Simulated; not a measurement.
# Yb4Ge8Li4, PBE: a self-consistent calculation at fixed positions

Program: an electronic-structure code (development build), plane waves with its own PAW datasets. The cell is strained, with displaced atoms. It was generated, and needn't be a real material.

## Input

Lengths are in Å, energies in eV and positions fractional. Keys for the starting density, mixing and convergence are left out.

```yaml
crystal:
  lattice:
    - [8.068889, 0.099715, 0.131623]
    - [0.048764, 3.866676, 0.047447]
    - [0.17448, 0.128613, 10.660253]
  atoms:
    - { symbol: Yb, position: [0.167127, 0.276896, 0.348902] }
    - { symbol: Yb, position: [0.351335, 0.709818, 0.855614] }
    - { symbol: Yb, position: [0.600098, 0.210355, 0.177006] }
    - { symbol: Yb, position: [0.854947, 0.773643, 0.636019] }
    - { symbol: Ge, position: [0.140734, 0.294743, 0.659392] }
    - { symbol: Ge, position: [0.320644, 0.745457, 0.186177] }
    - { symbol: Ge, position: [0.636029, 0.312459, 0.804343] }
    - { symbol: Ge, position: [0.860153, 0.72911, 0.319152] }
    - { symbol: Ge, position: [0.230487, 0.179057, 0.040623] }
    - { symbol: Ge, position: [0.305925, 0.836116, 0.575743] }
    - { symbol: Ge, position: [0.741005, 0.27093, 0.426158] }
    - { symbol: Ge, position: [0.794225, 0.726623, 0.909377] }
    - { symbol: Li, position: [0.473748, 0.241894, 0.619681] }
    - { symbol: Li, position: [0.011791, 0.692469, 0.114693] }
    - { symbol: Li, position: [0.006646, 0.254861, 0.885616] }
    - { symbol: Li, position: [0.447856, 0.718882, 0.388157] }
kpoints:
  mp_grid: { grid: [3, 5, 2], shift: [0.5, 0.5, 0.0] }
magnetization:
  spin_polarized: false
scf:
  occupations: { method: fermi_dirac }
  lower_state_search: "off"
hamiltonian:
  pseudopotentials: { kind: paw }
  xc: pbe
basis:
  ecutwfc: 420
```

## Result

- Free energy: -90364.4722 eV per cell, -5647.7795 eV per atom (its zero depends on the PAW datasets)
- Energy extrapolated to zero smearing: -90364.2372 eV per cell
- Valence electrons: 220
- k-points at the start of the run: 16
- Spin: not polarised

Electrons near each atom are the smooth valence density's integral over a sphere (radii in Å: Yb 1.40, Ge 1.40, Li 1.40). The spheres may overlap, only waves up to 11 Å⁻¹ are summed, and the values aren't ionic charges.

| Atom | Electrons |
|---|---|
| Yb 1 | 22.04 |
| Yb 2 | 22.05 |
| Yb 3 | 21.99 |
| Yb 4 | 22.03 |
| Ge 5 | 13.06 |
| Ge 6 | 13.15 |
| Ge 7 | 12.99 |
| Ge 8 | 13.07 |
| Ge 9 | 13.03 |
| Ge 10 | 13.13 |
| Ge 11 | 13.06 |
| Ge 12 | 12.91 |
| Li 13 | 3.12 |
| Li 14 | 2.84 |
| Li 15 | 2.90 |
| Li 16 | 2.96 |

Long-wave Fourier components of the smooth valence density, as its integral over the cell times exp(-iG·r), in electrons:

| h k l | d, Å | Re | Im |
|---|---|---|---|
| 0 0 1 | 10.654 | -6.93 | -0.32 |
| 1 0 0 | 8.064 | -4.02 | -9.87 |
| 1 0 1 | 6.532 | -31.3 | -4.40 |
| 1 0 -1 | 6.332 | -22.2 | -10.4 |
| 0 0 2 | 5.327 | -26.8 | 4.85 |
| 1 0 2 | 4.512 | 3.63 | -4.94 |
| 1 0 -2 | 4.380 | 14.6 | -7.65 |
| 2 0 0 | 4.032 | -58.7 | 10.5 |
| 0 1 0 | 3.865 | -3.25 | 0.53 |
| 2 0 1 | 3.812 | -20.9 | -4.43 |
| 2 0 -1 | 3.731 | 32.6 | -1.88 |
| 0 1 1 | 3.661 | -32.8 | -1.62 |
| 0 1 -1 | 3.606 | 30.6 | 10.3 |
| 0 0 3 | 3.551 | 2.84 | 21.1 |

This state isn't known to be the ground state.
